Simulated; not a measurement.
# Ga4I4Se4, a composed functional: a self-consistent calculation at fixed positions

Program: an electronic-structure code (development build), plane waves with its own PAW datasets. The cell is a known structure type with other elements put in, at an estimated volume. It was generated, and needn't be a real material.

## Input

Lengths are in Å, energies in eV and positions fractional. Keys for the starting density, mixing and convergence are left out.

```yaml
crystal:
  lattice:
    - [6.053954, 0.0, 0.0]
    - [0.0, 14.965224, 0.0]
    - [0.0, 0.0, 4.222871]
  atoms:
    - { symbol: Ga, position: [0.0208, 0.3135, 0.0] }
    - { symbol: Ga, position: [0.9792, 0.6865, 0.0] }
    - { symbol: Ga, position: [0.5208, 0.1865, 0.5] }
    - { symbol: Ga, position: [0.4792, 0.8135, 0.5] }
    - { symbol: I, position: [0.2636, 0.428, 0.0] }
    - { symbol: I, position: [0.7364, 0.572, 0.0] }
    - { symbol: I, position: [0.7636, 0.072, 0.5] }
    - { symbol: I, position: [0.2364, 0.928, 0.5] }
    - { symbol: Se, position: [0.245, 0.1563, 0.0] }
    - { symbol: Se, position: [0.755, 0.8437, 0.0] }
    - { symbol: Se, position: [0.745, 0.3437, 0.5] }
    - { symbol: Se, position: [0.255, 0.6563, 0.5] }
kpoints:
  mp_grid: { grid: [3, 2, 4], shift: [0.5, 0.5, 0.0] }
magnetization:
  spin_polarized: false
scf:
  occupations: { method: gaussian, width: 0.2279 }
  lower_state_search: "off"
hamiltonian:
  pseudopotentials: { kind: paw }
  xc: { exchange: r2scan, correlation: pbe }
basis:
  ecutwfc: 500
```

## Result

- Free energy: -67183.2520 eV per cell, -5598.6043 eV per atom (its zero depends on the PAW datasets)
- Energy extrapolated to zero smearing: -67183.2520 eV per cell
- Valence electrons: 184
- k-points at the start of the run: 6
- Spin: not polarised

Electrons near each atom are the smooth valence density's integral over a sphere (radii in Å: Ga 1.40, I 1.40, Se 1.40). The spheres may overlap, only waves up to 11 Å⁻¹ are summed, and the values aren't ionic charges.

| Atom | Electrons |
|---|---|
| Ga 1 | 11.99 |
| Ga 2 | 11.99 |
| Ga 3 | 11.99 |
| Ga 4 | 11.99 |
| I 5 | 15.25 |
| I 6 | 15.25 |
| I 7 | 15.25 |
| I 8 | 15.25 |
| Se 9 | 14.86 |
| Se 10 | 14.86 |
| Se 11 | 14.86 |
| Se 12 | 14.86 |

Long-wave Fourier components of the smooth valence density, as the integral over the cell of the density times exp(-iG·r), in electrons:

| h k l | d, Å | Re | Im |
|---|---|---|---|
| 0 2 0 | 7.483 | -18.1 | 0.00 |
| 1 1 0 | 5.612 | -12.1 | 0.00 |
| 1 -1 0 | 5.612 | -12.1 | 0.00 |
| 1 2 0 | 4.706 | -3.37 | 0.00 |
| 1 -2 0 | 4.706 | 3.37 | 0.00 |
| 0 1 1 | 4.064 | -32.5 | 0.00 |
| 0 1 -1 | 4.064 | -32.5 | 0.00 |
| 1 3 0 | 3.850 | 36.3 | 0.00 |
| 1 -3 0 | 3.850 | 36.3 | 0.00 |
| 0 4 0 | 3.741 | -47.2 | 0.00 |
| 1 0 1 | 3.463 | 36.0 | 0.00 |
| 1 0 -1 | 3.463 | 36.0 | 0.00 |
| 1 1 1 | 3.374 | -62.9 | 0.00 |
| 1 1 -1 | 3.374 | -62.9 | 0.00 |

This state isn't known to be the ground state.
